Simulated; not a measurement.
# Ge2Tm, PBE: a self-consistent calculation at fixed positions

Program: an electronic-structure code (development build), plane waves with its own PAW datasets. The cell is a known structure type with other elements put in, then strained and with its atoms displaced. It was generated, and needn't be a real material.

## Input

Lengths are in Å, energies in eV and positions fractional. Keys for the starting density, mixing and convergence are left out.

```yaml
crystal:
  lattice:
    - [3.919757, 0.000209, -0.000216]
    - [-1.959697, 3.391888, -0.000176]
    - [-0.000233, -0.000354, 4.232285]
  atoms:
    - { symbol: Ge, position: [0.334627, 0.651767, 0.499569] }
    - { symbol: Ge, position: [0.679493, 0.351742, 0.509313] }
    - { symbol: Tm, position: [0.995235, 0.989175, 0.993883] }
kpoints:
  mp_grid: { grid: [5, 5, 4], shift: [0.0, 0.0, 0.5] }
magnetization:
  spin_polarized: false
scf:
  occupations: { method: fermi_dirac }
  lower_state_search: "off"
hamiltonian:
  pseudopotentials: { kind: paw }
  xc: pbe
basis:
  ecutwfc: 420
```

## Result

- Free energy: -21501.8261 eV per cell, -7167.2754 eV per atom (its zero depends on the PAW datasets)
- Energy extrapolated to zero smearing: -21501.6777 eV per cell
- Valence electrons: 51
- k-points at the start of the run: 50
- Spin: not polarised

Electrons near each atom are the smooth valence density's integral over a sphere (radii in Å: Ge 1.40, Tm 1.40). The spheres may overlap, only waves up to 11 Å⁻¹ are summed, and the values aren't ionic charges.

| Atom | Electrons |
|---|---|
| Ge 1 | 13.57 |
| Ge 2 | 13.57 |
| Tm 3 | 21.01 |

Long-wave Fourier components of the smooth valence density, as the integral over the cell of the density times exp(-iG·r), in electrons:

| h k l | d, Å | Re | Im |
|---|---|---|---|
| 0 0 1 | 4.232 | -4.15 | 1.35 |
| 1 0 0 | 3.394 | 7.14 | 0.94 |
| 1 -1 0 | 3.394 | 7.74 | -0.34 |
| 0 1 0 | 3.392 | 4.62 | 1.29 |
| 1 0 -1 | 2.648 | 23.5 | -0.27 |
| 1 -1 -1 | 2.648 | 21.9 | -1.16 |
| 1 -1 1 | 2.648 | 22.9 | -0.50 |
| 1 0 1 | 2.648 | 22.4 | 0.43 |
| 0 1 -1 | 2.647 | 24.7 | 0.60 |
| 0 1 1 | 2.647 | 25.5 | 1.12 |
| 0 0 2 | 2.116 | 27.4 | 0.09 |
| 2 -1 0 | 1.960 | 25.7 | -1.20 |
| 1 1 0 | 1.959 | 25.5 | 0.33 |
| 1 -2 0 | 1.959 | 25.5 | -1.52 |

This state isn't known to be the ground state. Spin polarisation was switched off, and a magnetic state may lie much lower.
